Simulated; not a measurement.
# TmB2Co3, r2SCAN +U: a self-consistent calculation at fixed positions

Program: an electronic-structure code (development build), plane waves with its own PAW datasets. The cell is disordered. It was generated, and needn't be a real material.

## Input

Lengths are in Å, energies in eV and positions fractional. Keys for the starting density, mixing and convergence are left out.

```yaml
crystal:
  lattice:
    - [4.492072, 0.736121, 0.199721]
    - [-0.566639, 4.088433, -0.353675]
    - [0.455665, -0.945675, 4.007192]
  atoms:
    - { symbol: Tm, position: [0.421378, 0.237261, 0.610344] }
    - { symbol: B, position: [0.511621, 0.627615, 0.284994] }
    - { symbol: B, position: [0.835256, 0.887181, 0.240048] }
    - { symbol: Co, position: [0.903749, 0.368588, 0.024568] }
    - { symbol: Co, position: [0.256165, 0.869232, 0.012471] }
    - { symbol: Co, position: [0.765418, 0.769372, 0.736249] }
kpoints:
  mp_grid: { grid: [4, 5, 5], shift: [0.5, 0.0, 0.0] }
magnetization:
  spin_polarized: false
scf:
  occupations: { method: fermi_dirac, width: 0.0381 }
hamiltonian:
  pseudopotentials: { kind: paw }
  xc: r2scan
  hubbard:
    projectors: all-electron-ortho-atomic
    sites:
      - { species: Co, l: d, u_eff: 6.94 }
      - { species: Tm, l: f, u_eff: 6.15 }
basis:
  ecutwfc: 500
```

## Result

- Free energy: -28610.8606 eV per cell, -4768.4768 eV per atom (its zero depends on the PAW datasets)
- Energy extrapolated to zero smearing: -28610.8555 eV per cell
- Valence electrons: 80
- k-points at the start of the run: 50
- Spin: not polarised

Electrons near each atom are the smooth valence density's integral over a sphere (radii in Å: Tm 1.40, B 1.15, Co 1.39). The spheres may overlap, only waves up to 11 Å⁻¹ are summed, and the values aren't ionic charges.

| Atom | Electrons |
|---|---|
| Tm 1 | 21.20 |
| B 2 | 2.91 |
| B 3 | 3.03 |
| Co 4 | 16.90 |
| Co 5 | 17.02 |
| Co 6 | 17.09 |

Eigenvalues of the Hubbard occupation matrices (for one spin):

- Tm 1 4f: 0.12 1.00 1.00 1.00 1.00 1.00 1.00
- Co 4 3d: 0.10 0.89 0.93 0.96 0.97
- Co 5 3d: 0.15 0.87 0.94 0.96 0.97
- Co 6 3d: 0.24 0.88 0.92 0.94 0.96

Long-wave Fourier components of the smooth valence density, as the integral over the cell of the density times exp(-iG·r), in electrons:

| h k l | d, Å | Re | Im |
|---|---|---|---|
| 1 0 0 | 4.518 | -4.79 | 1.35 |
| 0 1 0 | 3.913 | 3.33 | -1.15 |
| 0 0 1 | 3.888 | 12.7 | 18.4 |
| 0 1 -1 | 3.364 | 0.48 | 8.45 |
| 1 0 1 | 3.153 | 14.7 | -9.57 |
| 1 1 0 | 3.052 | -13.0 | -5.23 |
| 1 -1 0 | 2.872 | -0.73 | -17.7 |
| 1 0 -1 | 2.777 | 26.1 | 7.40 |
| 1 -1 1 | 2.776 | -17.1 | 21.6 |
| 1 1 -1 | 2.627 | 25.9 | -11.5 |
| 0 1 1 | 2.394 | -2.59 | 11.7 |
| 2 0 0 | 2.259 | -9.77 | 23.8 |
| 1 1 1 | 2.225 | 0.95 | -41.2 |
| 2 0 1 | 2.071 | -17.2 | -3.42 |

This state isn't known to be the ground state. Spin polarisation was switched off, and a magnetic state may lie much lower.
